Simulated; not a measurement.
# LiCaF8Hf, r2SCAN: a self-consistent calculation at fixed positions

Program: an electronic-structure code (development build), plane waves with its own PAW datasets. The cell is a crystal's, with a point defect. It was generated, and needn't be a real material.

## Input

Lengths are in Å, energies in eV and positions fractional. Keys for the starting density, mixing and convergence are left out.

```yaml
crystal:
  lattice:
    - [0.00663, 5.222815, -0.031508]
    - [5.197801, 0.00663, -0.027463]
    - [2.630518, 2.647194, -5.398604]
  atoms:
    - { symbol: Li, position: [0.460958, 0.523679, 0.987938] }
    - { symbol: Ca, position: [0.974106, 0.015563, 0.021434] }
    - { symbol: F, position: [0.546979, 0.696818, 0.191598] }
    - { symbol: F, position: [0.373866, 0.754982, 0.788345] }
    - { symbol: F, position: [0.290289, 0.14825, 0.152544] }
    - { symbol: F, position: [0.864315, 0.429604, 0.828365] }
    - { symbol: F, position: [0.043064, 0.534195, 0.347414] }
    - { symbol: F, position: [0.382011, 0.340253, 0.659845] }
    - { symbol: F, position: [0.611369, 0.005405, 0.357948] }
    - { symbol: F, position: [0.016162, 0.985758, 0.628932] }
    - { symbol: Hf, position: [0.255993, 0.743895, 0.499694] }
kpoints:
  mp_grid: { grid: [4, 4, 4], shift: [0.0, 0.5, 0.5] }
magnetization:
  spin_polarized: false
scf:
  occupations: { method: fermi_dirac }
  lower_state_search: "off"
hamiltonian:
  pseudopotentials: { kind: paw }
  xc: r2scan
total_charge: -1
basis:
  ecutwfc: 500
```

## Result

- Free energy: -24249.8811 eV per cell, -2204.5346 eV per atom (its zero depends on the PAW datasets)
- Energy extrapolated to zero smearing: -24249.8811 eV per cell
- Valence electrons: 96
- k-points at the start of the run: 32
- Spin: not polarised

Electrons near each atom are the smooth valence density's integral over a sphere (radii in Å: Li 1.40, Ca 1.40, F 0.96, Hf 1.40). The spheres may overlap, only waves up to 11 Å⁻¹ are summed, and the values aren't ionic charges.

| Atom | Electrons |
|---|---|
| Li 1 | 4.62 |
| Ca 2 | 8.49 |
| F 3 | 6.80 |
| F 4 | 6.80 |
| F 5 | 6.77 |
| F 6 | 6.77 |
| F 7 | 6.71 |
| F 8 | 6.75 |
| F 9 | 6.84 |
| F 10 | 6.79 |
| Hf 11 | 24.21 |

Long-wave Fourier components of the smooth valence density, as its integral over the cell times exp(-iG·r), in electrons:

| h k l | d, Å | Re | Im |
|---|---|---|---|
| 0 0 1 | 5.369 | -17.2 | -0.41 |
| 1 0 1 | 4.719 | 4.20 | 25.9 |
| 0 1 1 | 4.698 | 4.35 | -25.6 |
| 1 0 0 | 4.674 | -0.91 | -27.2 |
| 0 1 0 | 4.659 | 3.39 | 21.5 |
| 1 1 1 | 3.688 | -9.09 | 3.65 |
| 1 -1 0 | 3.679 | -12.8 | 7.16 |
| 1 1 2 | 3.063 | 26.1 | -1.36 |
| 1 -1 1 | 3.037 | 27.6 | 0.49 |
| 1 -1 -1 | 3.034 | 19.6 | -2.48 |
| 1 1 0 | 3.018 | 17.7 | -4.77 |
| 1 0 2 | 2.969 | -1.97 | -10.1 |
| 0 1 2 | 2.962 | 1.21 | 2.18 |
| 1 0 -1 | 2.936 | -2.14 | 12.9 |

This state isn't known to be the ground state.
